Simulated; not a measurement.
# Si2, a composed functional: a self-consistent calculation at fixed positions

Program: an electronic-structure code (development build), plane waves with its own PAW datasets. The system is an isolated atom, molecule or cluster in a periodic box.

## Input

Lengths are in Å, energies in eV and positions fractional. Keys for the starting density, mixing and convergence are left out.

```yaml
crystal:
  lattice:
    - [10.544803, 0.0, 0.0]
    - [0.0, 11.573667, 0.0]
    - [0.0, 0.0, 10.984578]
  atoms:
    - { symbol: Si, position: [0.760327, 0.176402, 0.781485] }
    - { symbol: Si, position: [0.889534, 0.105914, 0.589164] }
kpoints:
  mp_grid: { grid: [1, 1, 1], shift: [0.0, 0.0, 0.0] }
magnetization:
  spin_polarized: false
scf:
  occupations: { method: fermi_dirac }
  lower_state_search: "off"
hamiltonian:
  pseudopotentials: { kind: paw }
  xc: { exchange: pbe, correlation: pbe }
basis:
  ecutwfc: 420
```

## Result

- Free energy: -1265.2283 eV per cell, -632.6142 eV per atom (its zero depends on the PAW datasets)
- Energy extrapolated to zero smearing: -1265.0718 eV per cell
- Valence electrons: 8
- k-points at the start of the run: 1
- Spin: not polarised

Electrons near each atom are the smooth valence density's integral over a sphere (radii in Å: Si 1.40). The spheres may overlap, only waves up to 11 Å⁻¹ are summed, and the values aren't ionic charges.

| Atom | Electrons |
|---|---|
| Si 1 | 2.66 |
| Si 2 | 2.66 |

Long-wave Fourier components of the smooth valence density, as its integral over the cell times exp(-iG·r), in electrons:

| h k l | d, Å | Re | Im |
|---|---|---|---|
| 0 1 0 | 11.574 | 4.49 | -5.51 |
| 0 0 1 | 10.985 | -2.33 | 5.41 |
| 1 0 0 | 10.545 | 2.97 | 5.84 |
| 0 1 1 | 7.967 | 2.03 | 3.90 |
| 0 1 -1 | 7.967 | -5.85 | -1.67 |
| 1 1 0 | 7.795 | 6.27 | 1.36 |
| 1 -1 0 | 7.795 | -2.12 | 4.79 |
| 1 0 1 | 7.607 | -6.32 | 0.41 |
| 1 0 -1 | 7.607 | 2.16 | -2.59 |
| 1 1 1 | 6.357 | -3.12 | 4.37 |
| 1 1 -1 | 6.357 | -0.79 | -4.03 |
| 1 -1 1 | 6.357 | -4.02 | -4.33 |
| 1 -1 -1 | 6.357 | 1.93 | 0.02 |
| 0 2 0 | 5.787 | -1.01 | -4.89 |

This state isn't known to be the ground state.
